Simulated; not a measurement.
# BaHGeGa, a composed functional: a self-consistent calculation at fixed positions

Program: an electronic-structure code (development build), plane waves with its own PAW datasets. The cell is a crystal's, with a point defect. It was generated, and needn't be a real material.

## Input

Lengths are in Å, energies in eV and positions fractional. Keys for the starting density, mixing and convergence are left out.

```yaml
crystal:
  lattice:
    - [4.352091, -0.019136, 0.004603]
    - [-2.192618, 3.754887, -0.002307]
    - [0.00564, -8.0e-06, 5.347293]
  atoms:
    - { symbol: Ba, position: [0.026269, 0.023796, 0.982294] }
    - { symbol: H, position: [0.633249, 0.304086, 0.886506] }
    - { symbol: Ge, position: [0.36612, 0.679289, 0.46154] }
    - { symbol: Ga, position: [0.632215, 0.340575, 0.516036] }
kpoints:
  mp_grid: { grid: [5, 5, 4], shift: [0.0, 0.0, 0.0] }
magnetization:
  spin_polarized: false
scf:
  occupations: { method: tetrahedron }
  lower_state_search: "off"
hamiltonian:
  pseudopotentials: { kind: paw }
  xc:
    exchange: { pbe: { weight: 1.0, kappa: 0.561, mu: 0.1019 } }
    correlation: pbesol
basis:
  ecutwfc: 420
```

## Result

- Free energy: -13827.5318 eV per cell, -3456.8830 eV per atom (its zero depends on the PAW datasets)
- Valence electrons: 38
- k-points at the start of the run: 51
- Spin: not polarised

Electrons near each atom are the smooth valence density's integral over a sphere (radii in Å: Ba 1.40, H 0.66, Ge 1.40, Ga 1.40). The spheres may overlap, only waves up to 11 Å⁻¹ are summed, and the values aren't ionic charges.

| Atom | Electrons |
|---|---|
| Ba 1 | 7.39 |
| H 2 | 0.63 |
| Ge 3 | 12.98 |
| Ga 4 | 12.08 |

Long-wave Fourier components of the smooth valence density, as the integral over the cell of the density times exp(-iG·r), in electrons:

| h k l | d, Å | Re | Im |
|---|---|---|---|
| 0 0 1 | 5.347 | -15.7 | -0.44 |
| 1 -1 0 | 3.777 | -2.43 | -0.49 |
| 1 0 0 | 3.749 | -9.91 | -0.83 |
| 0 1 0 | 3.745 | -5.69 | -0.16 |
| 1 -1 1 | 3.088 | 12.9 | 0.32 |
| 1 -1 -1 | 3.083 | 5.84 | -1.38 |
| 1 0 1 | 3.072 | 12.9 | 1.23 |
| 0 1 1 | 3.068 | 15.7 | -1.22 |
| 0 1 -1 | 3.068 | 8.91 | -2.73 |
| 1 0 -1 | 3.067 | 18.3 | -0.80 |
| 0 0 2 | 2.674 | 18.9 | 3.72 |
| 1 -1 2 | 2.184 | -7.37 | -1.74 |
| 1 -1 -2 | 2.180 | 1.16 | 0.14 |
| 1 0 2 | 2.179 | -4.68 | -1.34 |

This state isn't known to be the ground state.
